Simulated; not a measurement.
# Tl3Sm3Mg3, PBE: a self-consistent calculation at fixed positions

Program: an electronic-structure code (development build), plane waves with its own PAW datasets. The cell is strained, with displaced atoms. It was generated, and needn't be a real material.

## Input

Lengths are in Å, energies in eV and positions fractional. Keys for the starting density, mixing and convergence are left out.

```yaml
crystal:
  lattice:
    - [3.769093, 6.496875, -0.294423]
    - [-3.712633, 6.464278, -0.133299]
    - [-0.098741, -0.151334, 4.826668]
  atoms:
    - { symbol: Tl, position: [0.317797, 0.334311, 0.509528] }
    - { symbol: Tl, position: [0.668947, 0.67579, 0.509903] }
    - { symbol: Tl, position: [0.997497, 0.988564, 0.015885] }
    - { symbol: Sm, position: [0.568583, 0.435853, 0.996366] }
    - { symbol: Sm, position: [0.43067, 0.989585, 0.996485] }
    - { symbol: Sm, position: [0.995085, 0.550403, 0.963742] }
    - { symbol: Mg, position: [0.236641, 0.757474, 0.470119] }
    - { symbol: Mg, position: [0.777119, 0.000275, 0.499041] }
    - { symbol: Mg, position: [0.009108, 0.251984, 0.474117] }
kpoints:
  mp_grid: { grid: [3, 3, 4], shift: [0.0, 0.0, 0.0] }
magnetization:
  spin_polarized: true
scf:
  occupations: { method: fermi_dirac }
hamiltonian:
  pseudopotentials: { kind: paw }
  xc: pbe
basis:
  ecutwfc: 420
```

## Result

- Free energy: -64839.6518 eV per cell, -7204.4058 eV per atom (its zero depends on the PAW datasets)
- Energy extrapolated to zero smearing: -64839.2465 eV per cell
- Valence electrons: 117
- k-points at the start of the run: 19
- Spin: collinear
- Total spin moment of the cell: about 5.8 μB

Electrons near each atom are the smooth valence density's integral over a sphere (radii in Å: Tl 1.40, Sm 1.40, Mg 1.40). The spheres may overlap, only waves up to 11 Å⁻¹ are summed, and the values aren't ionic charges. The spin moments are the program's own, from other spheres that don't overlap.

| Atom | Electrons | Spin moment, μB |
|---|---|---|
| Tl 1 | 11.51 | 0.00 |
| Tl 2 | 11.52 | 0.00 |
| Tl 3 | 11.48 | -0.01 |
| Sm 4 | 13.73 | 5.66 |
| Sm 5 | 13.74 | -5.67 |
| Sm 6 | 13.78 | 5.59 |
| Mg 7 | 8.98 | 0.00 |
| Mg 8 | 8.95 | -0.01 |
| Mg 9 | 9.03 | 0.00 |

Long-wave Fourier components of the smooth valence density, as its integral over the cell times exp(-iG·r), in electrons:

| h k l | d, Å | Re | Im |
|---|---|---|---|
| 1 0 0 | 6.493 | 1.30 | -0.50 |
| 1 1 0 | 6.471 | -3.09 | -2.02 |
| 0 1 0 | 6.455 | -2.10 | 0.91 |
| 0 0 1 | 4.816 | 1.07 | 0.54 |
| 1 0 -1 | 4.001 | -0.49 | 1.92 |
| 1 1 -1 | 3.987 | 3.18 | 3.28 |
| 0 1 1 | 3.867 | -0.63 | -3.61 |
| 0 1 -1 | 3.853 | 0.25 | 3.95 |
| 1 1 1 | 3.750 | -0.41 | -6.97 |
| 1 0 1 | 3.748 | -3.82 | 0.35 |
| 2 1 0 | 3.747 | 4.73 | 4.66 |
| 1 -1 0 | 3.738 | 6.94 | 0.09 |
| 1 2 0 | 3.726 | 9.11 | 1.68 |
| 2 0 0 | 3.246 | 13.2 | 0.51 |

This state isn't known to be the ground state. An open f shell has many self-consistent states, and a run often ends in a higher one.
